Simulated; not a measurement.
# Fe2Ce6, a composed functional: a self-consistent calculation at fixed positions

Program: an electronic-structure code (development build), plane waves with its own PAW datasets. The cell is a known structure type with other elements put in, then strained and with its atoms displaced. It was generated, and needn't be a real material.

## Input

Lengths are in Å, energies in eV and positions fractional. Keys for the starting density, mixing and convergence are left out.

```yaml
crystal:
  lattice:
    - [4.01725, 0.033457, -0.005217]
    - [1.953388, -6.638041, -0.007065]
    - [0.013862, -0.007173, -10.706351]
  atoms:
    - { symbol: Fe, position: [0.740424, 0.485987, 0.742471] }
    - { symbol: Fe, position: [0.240507, 0.537046, 0.255714] }
    - { symbol: Ce, position: [0.384002, 0.152312, 0.746645] }
    - { symbol: Ce, position: [0.564295, 0.855312, 0.250139] }
    - { symbol: Ce, position: [0.096827, 0.720303, 0.942142] }
    - { symbol: Ce, position: [0.911042, 0.277895, 0.436352] }
    - { symbol: Ce, position: [0.882454, 0.280223, 0.054342] }
    - { symbol: Ce, position: [0.128499, 0.738542, 0.553379] }
kpoints:
  mp_grid: { grid: [5, 3, 2], shift: [0.0, 0.5, 0.5] }
magnetization:
  spin_polarized: false
scf:
  occupations: { method: cold, width: 0.1707 }
  lower_state_search: "off"
hamiltonian:
  pseudopotentials: { kind: paw }
  xc: { exchange: { rpbe: 0.2, b88: 0.8 }, correlation: pbe }
basis:
  ecutwfc: 420
```

## Result

- Free energy: -48555.2233 eV per cell, -6069.4029 eV per atom (its zero depends on the PAW datasets)
- Energy extrapolated to zero smearing: -48555.1524 eV per cell
- Valence electrons: 104
- k-points at the start of the run: 15
- Spin: not polarised

Electrons near each atom are the smooth valence density's integral over a sphere (radii in Å: Fe 1.40, Ce 1.40). The spheres may overlap, only waves up to 11 Å⁻¹ are summed, and the values aren't ionic charges.

| Atom | Electrons |
|---|---|
| Fe 1 | 15.24 |
| Fe 2 | 15.28 |
| Ce 3 | 9.27 |
| Ce 4 | 9.29 |
| Ce 5 | 9.24 |
| Ce 6 | 9.24 |
| Ce 7 | 9.23 |
| Ce 8 | 9.24 |

Long-wave Fourier components of the smooth valence density, as its integral over the cell times exp(-iG·r), in electrons:

| h k l | d, Å | Re | Im |
|---|---|---|---|
| 0 0 1 | 10.706 | -1.41 | -0.45 |
| 0 1 0 | 6.654 | -23.9 | 2.00 |
| 0 1 1 | 5.655 | 6.62 | -0.59 |
| 0 1 -1 | 5.648 | -6.66 | 0.02 |
| 0 0 2 | 5.353 | -20.0 | 0.45 |
| 0 1 2 | 4.174 | 14.5 | -1.69 |
| 0 1 -2 | 4.168 | 14.9 | -0.81 |
| 1 0 0 | 3.863 | 9.21 | -2.33 |
| 1 1 0 | 3.828 | 4.89 | -2.48 |
| 1 0 1 | 3.636 | -13.4 | 0.89 |
| 1 0 -1 | 3.631 | 13.9 | 2.50 |
| 1 1 1 | 3.608 | 12.8 | 0.68 |
| 1 1 -1 | 3.601 | -14.1 | 1.95 |
| 0 0 3 | 3.569 | 4.02 | -0.24 |

This state isn't known to be the ground state.
